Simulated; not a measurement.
# Fe2O6P2, r2SCAN +U: a self-consistent calculation at fixed positions

Program: an electronic-structure code (development build), plane waves with its own PAW datasets. The cell is a known structure type with other elements put in, at an estimated volume. It was generated, and needn't be a real material.

## Input

Lengths are in Å, energies in eV and positions fractional. Keys for the starting density, mixing and convergence are left out.

```yaml
crystal:
  lattice:
    - [2.445028, 4.234908, 0.0]
    - [-2.445028, 4.234908, 0.0]
    - [0.0, -2.823272, 5.072196]
  atoms:
    - { symbol: Fe, position: [0.0, 0.0, 0.0], spin: 4.0 }
    - { symbol: Fe, position: [0.5, 0.5, 0.5], spin: 4.0 }
    - { symbol: O, position: [0.95, 0.25, 0.75], spin: 0.0 }
    - { symbol: O, position: [0.55, 0.95, 0.75], spin: 0.0 }
    - { symbol: O, position: [0.25, 0.55, 0.75], spin: 0.0 }
    - { symbol: O, position: [0.05, 0.75, 0.25], spin: 0.0 }
    - { symbol: O, position: [0.45, 0.05, 0.25], spin: 0.0 }
    - { symbol: O, position: [0.75, 0.45, 0.25], spin: 0.0 }
    - { symbol: P, position: [0.25, 0.25, 0.75], spin: 0.0 }
    - { symbol: P, position: [0.75, 0.75, 0.25], spin: 0.0 }
kpoints:
  mp_grid: { grid: [5, 5, 4], shift: [0.0, 0.0, 0.0] }
magnetization:
  spin_polarized: true
scf:
  occupations: { method: tetrahedron }
hamiltonian:
  pseudopotentials: { kind: paw }
  xc: r2scan
  hubbard:
    projectors: all-electron-ortho-atomic
    sites: [{ species: Fe, l: d, u: 2.03, j: 0.79 }]
    double_counting: amf
basis:
  ecutwfc: 500
```

## Result

- Free energy: -13900.7076 eV per cell, -1390.0708 eV per atom (its zero depends on the PAW datasets)
- Valence electrons: 78
- k-points at the start of the run: 33
- Spin: collinear
- Total spin moment of the cell: about 1.9 μB

Electrons near each atom are the smooth valence density's integral over a sphere (radii in Å: Fe 1.40, O 0.95, P 1.39). The spheres may overlap, only waves up to 11 Å⁻¹ are summed, and the values aren't ionic charges. The spin moments are the program's own, from other spheres that don't overlap.

| Atom | Electrons | Spin moment, μB |
|---|---|---|
| Fe 1 | 15.41 | 0.21 |
| Fe 2 | 15.41 | 0.21 |
| O 3 | 5.99 | 0.05 |
| O 4 | 5.99 | 0.05 |
| O 5 | 5.99 | 0.05 |
| O 6 | 5.99 | 0.05 |
| O 7 | 5.99 | 0.05 |
| O 8 | 5.99 | 0.05 |
| P 9 | 9.49 | 0.07 |
| P 10 | 9.49 | 0.07 |

Long-wave Fourier components of the smooth valence density, as its integral over the cell times exp(-iG·r), in electrons:

| h k l | d, Å | Re | Im |
|---|---|---|---|
| 1 1 0 | 3.700 | 16.7 | 0.00 |
| 0 1 -1 | 3.700 | 16.6 | 0.00 |
| 1 0 -1 | 3.700 | 16.6 | 0.00 |
| 0 1 1 | 2.830 | 28.0 | 0.00 |
| 1 0 1 | 2.830 | 28.0 | 0.00 |
| 1 1 -2 | 2.830 | 28.0 | 0.00 |
| 0 0 2 | 2.536 | -5.25 | 0.00 |
| 1 2 -1 | 2.445 | 11.0 | 0.00 |
| 2 1 -1 | 2.445 | 11.0 | 0.00 |
| 1 -1 0 | 2.445 | 11.0 | 0.00 |
| 1 2 0 | 2.203 | -17.2 | 0.00 |
| 2 1 0 | 2.203 | 17.2 | 0.00 |
| 1 2 -2 | 2.203 | 17.2 | 0.00 |
| 1 -1 1 | 2.203 | -17.2 | 0.00 |

This state isn't known to be the ground state.
